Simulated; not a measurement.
# Ca4Pd3Ge6InSc2, revPBE: a self-consistent calculation at fixed positions

Program: an electronic-structure code (development build), plane waves with its own PAW datasets. The cell is a stack of two films. It was generated, and needn't be a real material.

## Input

Lengths are in Å, energies in eV and positions fractional. Keys for the starting density, mixing and convergence are left out.

```yaml
crystal:
  lattice:
    - [8.108733, 0.244513, 0.037641]
    - [-0.11789, -3.842727, 0.052436]
    - [0.060809, -0.175692, 13.071673]
  atoms:
    - { symbol: Ca, position: [0.499656, 0.795368, 0.299845] }
    - { symbol: Ca, position: [0.001588, 0.251807, 0.299419] }
    - { symbol: Ca, position: [0.751103, 0.280939, 0.645224] }
    - { symbol: Ca, position: [0.269952, 0.243285, 0.656119] }
    - { symbol: Pd, position: [0.016813, 0.269143, 0.538038] }
    - { symbol: Pd, position: [0.001489, 0.292872, 0.053478] }
    - { symbol: Ge, position: [0.740753, 0.300331, 0.416652] }
    - { symbol: Ge, position: [0.507168, 0.336743, 0.536029] }
    - { symbol: Ge, position: [0.253199, 0.304682, 0.409462] }
    - { symbol: Ge, position: [0.261574, 0.31597, 0.172802] }
    - { symbol: Ge, position: [0.48584, 0.32441, 0.057763] }
    - { symbol: Ge, position: [0.767099, 0.293826, 0.175581] }
    - { symbol: In, position: [0.848404, 0.28202, 0.908822] }
    - { symbol: Pd, position: [0.336479, 0.358305, 0.91502] }
    - { symbol: Sc, position: [0.552713, 0.811815, 0.812299] }
    - { symbol: Sc, position: [0.099234, 0.814244, 0.821329] }
kpoints:
  mp_grid: { grid: [3, 5, 2], shift: [0.5, 0.5, 0.0] }
magnetization:
  spin_polarized: false
scf:
  occupations: { method: fermi_dirac }
  lower_state_search: "off"
hamiltonian:
  pseudopotentials: { kind: paw }
  xc: revpbe
basis:
  ecutwfc: 420
```

## Result

- Free energy: -63887.4768 eV per cell, -3992.9673 eV per atom (its zero depends on the PAW datasets)
- Energy extrapolated to zero smearing: -63887.2507 eV per cell
- Valence electrons: 213
- k-points at the start of the run: 16
- Spin: not polarised

Electrons near each atom are the smooth valence density's integral over a sphere (radii in Å: Ca 1.40, Pd 1.40, Ge 1.40, In 1.40, Sc 1.40). The spheres may overlap, only waves up to 11 Å⁻¹ are summed, and the values aren't ionic charges.

| Atom | Electrons |
|---|---|
| Ca 1 | 8.46 |
| Ca 2 | 8.83 |
| Ca 3 | 8.70 |
| Ca 4 | 8.69 |
| Pd 5 | 17.27 |
| Pd 6 | 17.40 |
| Ge 7 | 12.91 |
| Ge 8 | 13.08 |
| Ge 9 | 12.90 |
| Ge 10 | 12.91 |
| Ge 11 | 13.01 |
| Ge 12 | 12.81 |
| In 13 | 11.68 |
| Pd 14 | 17.32 |
| Sc 15 | 9.33 |
| Sc 16 | 9.35 |

Long-wave Fourier components of the smooth valence density, as its integral over the cell times exp(-iG·r), in electrons:

| h k l | d, Å | Re | Im |
|---|---|---|---|
| 0 0 1 | 13.068 | 5.36 | -9.54 |
| 1 0 0 | 8.097 | 2.71 | -9.99 |
| 1 0 1 | 6.916 | 3.93 | -9.39 |
| 1 0 -1 | 6.851 | -3.82 | -3.79 |
| 0 0 2 | 6.534 | 26.1 | 2.66 |
| 1 0 2 | 5.111 | 10.6 | -7.16 |
| 1 0 -2 | 5.059 | 0.43 | 3.62 |
| 0 0 3 | 4.356 | -20.0 | 6.77 |
| 2 0 0 | 4.048 | 4.83 | 12.0 |
| 2 0 1 | 3.879 | 9.79 | 27.1 |
| 2 0 -1 | 3.856 | 4.17 | 12.6 |
| 1 0 3 | 3.853 | 1.66 | 0.08 |
| 0 1 0 | 3.836 | -34.3 | -107 |
| 1 0 -3 | 3.819 | -2.94 | -0.67 |

This state isn't known to be the ground state.
